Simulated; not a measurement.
# TiNaS2, a composed functional: a self-consistent calculation at fixed positions

Program: an electronic-structure code (development build), plane waves with its own PAW datasets. The cell matches entry 1538532 of the Crystallography Open Database, at 0.999 times its volume per atom.

## Input

Lengths are in Å, energies in eV and positions fractional. Keys for the starting density, mixing and convergence are left out.

```yaml
crystal:
  lattice:
    - [1.734055, 3.003469, 0.0]
    - [-1.734055, 3.003469, 0.0]
    - [-1.734055, 1.001153, 6.85824]
  atoms:
    - { symbol: Ti, position: [0.0, 0.0, 0.0], spin: 1.0 }
    - { symbol: Na, position: [0.5, 0.0, 0.5] }
    - { symbol: S, position: [0.274, 0.452, 0.822] }
    - { symbol: S, position: [0.726, 0.548, 0.178] }
kpoints:
  mp_grid: { grid: [6, 6, 3], shift: [0, 0, 0] }
magnetization:
  spin_polarized: true
scf:
  occupations: { method: fermi_dirac }
hamiltonian:
  pseudopotentials: { kind: paw }
  xc:
    exchange: pbe
    correlation: pbe
    exx: { coeff: 0.244, omega: 0.17 }
basis:
  ecutwfc: 420
```

## Result

- Free energy: -5795.9957 eV per cell, -1448.9989 eV per atom (its zero depends on the PAW datasets)
- Energy extrapolated to zero smearing: -5795.9952 eV per cell
- Valence electrons: 33
- k-points at the start of the run: 34
- Spin: collinear
- Total spin moment of the cell: about 1.0 μB

Electrons near each atom are the smooth valence density's integral over a sphere (radii in Å: Ti 1.40, Na 1.40, S 1.32). The spheres may overlap, only waves up to 11 Å⁻¹ are summed, and the values aren't ionic charges. The spin moments are the program's own, from other spheres that don't overlap.

| Atom | Electrons | Spin moment, μB |
|---|---|---|
| Ti 1 | 11.41 | 0.70 |
| Na 2 | 8.24 | 0.01 |
| S 3 | 5.63 | -0.01 |
| S 4 | 5.63 | -0.01 |

Long-wave Fourier components of the smooth valence density, as its integral over the cell times exp(-iG·r), in electrons:

| h k l | d, Å | Re | Im |
|---|---|---|---|
| 0 0 1 | 6.858 | 6.96 | 0.00 |
| 0 0 2 | 3.429 | 10.8 | 0.00 |
| 1 0 0 | 2.972 | -0.17 | 0.00 |
| 0 1 1 | 2.972 | -0.17 | 0.00 |
| 1 1 0 | 2.972 | -0.17 | 0.00 |
| 1 0 -1 | 2.883 | 8.81 | 0.00 |
| 0 1 0 | 2.883 | 8.81 | 0.00 |
| 1 1 1 | 2.883 | 8.81 | 0.00 |
| 1 0 1 | 2.594 | 16.0 | 0.00 |
| 1 1 -1 | 2.594 | 16.0 | 0.00 |
| 0 1 2 | 2.594 | 16.0 | 0.00 |
| 0 1 -1 | 2.426 | -2.35 | 0.00 |
| 1 0 -2 | 2.426 | -2.35 | 0.00 |
| 1 1 2 | 2.426 | -2.35 | 0.00 |

This state isn't known to be the ground state.
